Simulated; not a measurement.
# LuSb3, PBE: a self-consistent calculation at fixed positions

Program: an electronic-structure code (development build), plane waves with its own PAW datasets. The cell is a known structure type with other elements put in, then strained and with its atoms displaced. It was generated, and needn't be a real material.

## Input

Lengths are in Å, energies in eV and positions fractional. Keys for the starting density, mixing and convergence are left out.

```yaml
crystal:
  lattice:
    - [4.64321, 0.018747, 0.005066]
    - [0.018747, 4.635179, 0.019367]
    - [0.005066, 0.019367, 4.630588]
  atoms:
    - { symbol: Lu, position: [0.013356, 0.998413, 0.992853] }
    - { symbol: Sb, position: [0.990229, 0.508785, 0.496576] }
    - { symbol: Sb, position: [0.50444, 0.011335, 0.515899] }
    - { symbol: Sb, position: [0.487886, 0.516093, 0.001164] }
kpoints:
  mp_grid: { grid: [4, 4, 4], shift: [0.5, 0.0, 0.5] }
magnetization:
  spin_polarized: false
scf:
  occupations: { method: cold, width: 0.0286 }
  lower_state_search: "off"
hamiltonian:
  pseudopotentials: { kind: paw }
  xc: pbe
basis:
  ecutwfc: 420
```

## Result

- Free energy: -34186.6912 eV per cell, -8546.6728 eV per atom (its zero depends on the PAW datasets)
- Energy extrapolated to zero smearing: -34186.6908 eV per cell
- Valence electrons: 70
- k-points at the start of the run: 32
- Spin: not polarised

Electrons near each atom are the smooth valence density's integral over a sphere (radii in Å: Lu 1.40, Sb 1.40). The spheres may overlap, only waves up to 11 Å⁻¹ are summed, and the values aren't ionic charges.

| Atom | Electrons |
|---|---|
| Lu 1 | 22.82 |
| Sb 2 | 13.09 |
| Sb 3 | 13.10 |
| Sb 4 | 13.10 |

Long-wave Fourier components of the smooth valence density, as its integral over the cell times exp(-iG·r), in electrons:

| h k l | d, Å | Re | Im |
|---|---|---|---|
| 1 0 0 | 4.643 | 9.05 | -1.60 |
| 0 1 0 | 4.635 | 9.17 | 1.21 |
| 0 0 1 | 4.630 | 9.14 | 1.77 |
| 1 1 0 | 3.294 | 8.43 | -0.69 |
| 0 1 1 | 3.290 | 8.59 | 3.36 |
| 1 0 1 | 3.282 | 8.39 | -3.36 |
| 1 0 -1 | 3.275 | 8.28 | -2.82 |
| 1 -1 0 | 3.267 | 8.25 | -1.55 |
| 0 1 -1 | 3.262 | 8.41 | -0.74 |
| 1 1 1 | 2.693 | 40.0 | -2.09 |
| 1 -1 -1 | 2.675 | 39.5 | 1.14 |
| 1 1 -1 | 2.675 | 39.8 | -2.15 |
| 1 -1 1 | 2.664 | 39.6 | 1.20 |
| 2 0 0 | 2.321 | 34.8 | -0.89 |

This state isn't known to be the ground state.
